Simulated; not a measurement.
# B2Pd, a composed functional: a self-consistent calculation at fixed positions

Program: an electronic-structure code (development build), plane waves with its own PAW datasets. The cell is a known structure type with other elements put in, at an estimated volume. It was generated, and needn't be a real material.

## Input

Lengths are in Å, energies in eV and positions fractional. Keys for the starting density, mixing and convergence are left out.

```yaml
crystal:
  lattice:
    - [3.022703, 0.0, 0.0]
    - [-1.511352, 2.617738, 0.0]
    - [0.0, 0.0, 3.388508]
  atoms:
    - { symbol: B, position: [0.3333, 0.6667, 0.5] }
    - { symbol: B, position: [0.6666, 0.3333, 0.5] }
    - { symbol: Pd, position: [0.0, 0.0, 0.0] }
kpoints:
  mp_grid: { grid: [7, 7, 5], shift: [0.0, 0.0, 0.0] }
magnetization:
  spin_polarized: false
scf:
  occupations: { method: tetrahedron }
  lower_state_search: "off"
hamiltonian:
  pseudopotentials: { kind: paw }
  xc: { exchange: { b88: 0.74, rpw86: 0.26 }, correlation: lyp }
basis:
  ecutwfc: 420
```

## Result

- Free energy: -7306.8575 eV per cell, -2435.6192 eV per atom (its zero depends on the PAW datasets)
- Valence electrons: 24
- k-points at the start of the run: 48
- Spin: not polarised

Electrons near each atom are the smooth valence density's integral over a sphere (radii in Å: B 1.15, Pd 1.40). The spheres may overlap, only waves up to 11 Å⁻¹ are summed, and the values aren't ionic charges.

| Atom | Electrons |
|---|---|
| B 1 | 3.32 |
| B 2 | 3.32 |
| Pd 3 | 17.54 |

Long-wave Fourier components of the smooth valence density, as its integral over the cell times exp(-iG·r), in electrons:

| h k l | d, Å | Re | Im |
|---|---|---|---|
| 0 0 1 | 3.389 | 9.29 | 0.00 |
| 0 1 0 | 2.618 | 9.21 | 0.00 |
| 1 0 0 | 2.618 | 9.21 | 0.00 |
| 1 -1 0 | 2.618 | 9.21 | 0.00 |
| 0 1 1 | 2.072 | 8.45 | 0.00 |
| 0 1 -1 | 2.072 | 8.45 | 0.00 |
| 1 0 1 | 2.072 | 8.45 | 0.00 |
| 1 0 -1 | 2.072 | 8.45 | 0.00 |
| 1 -1 1 | 2.072 | 8.45 | 0.00 |
| 1 -1 -1 | 2.072 | 8.45 | 0.00 |
| 0 0 2 | 1.694 | 6.31 | 0.00 |
| 1 1 0 | 1.511 | 4.32 | 0.00 |
| 1 -2 0 | 1.511 | 4.32 | 0.00 |
| 2 -1 0 | 1.511 | 4.32 | 0.00 |

This state isn't known to be the ground state.
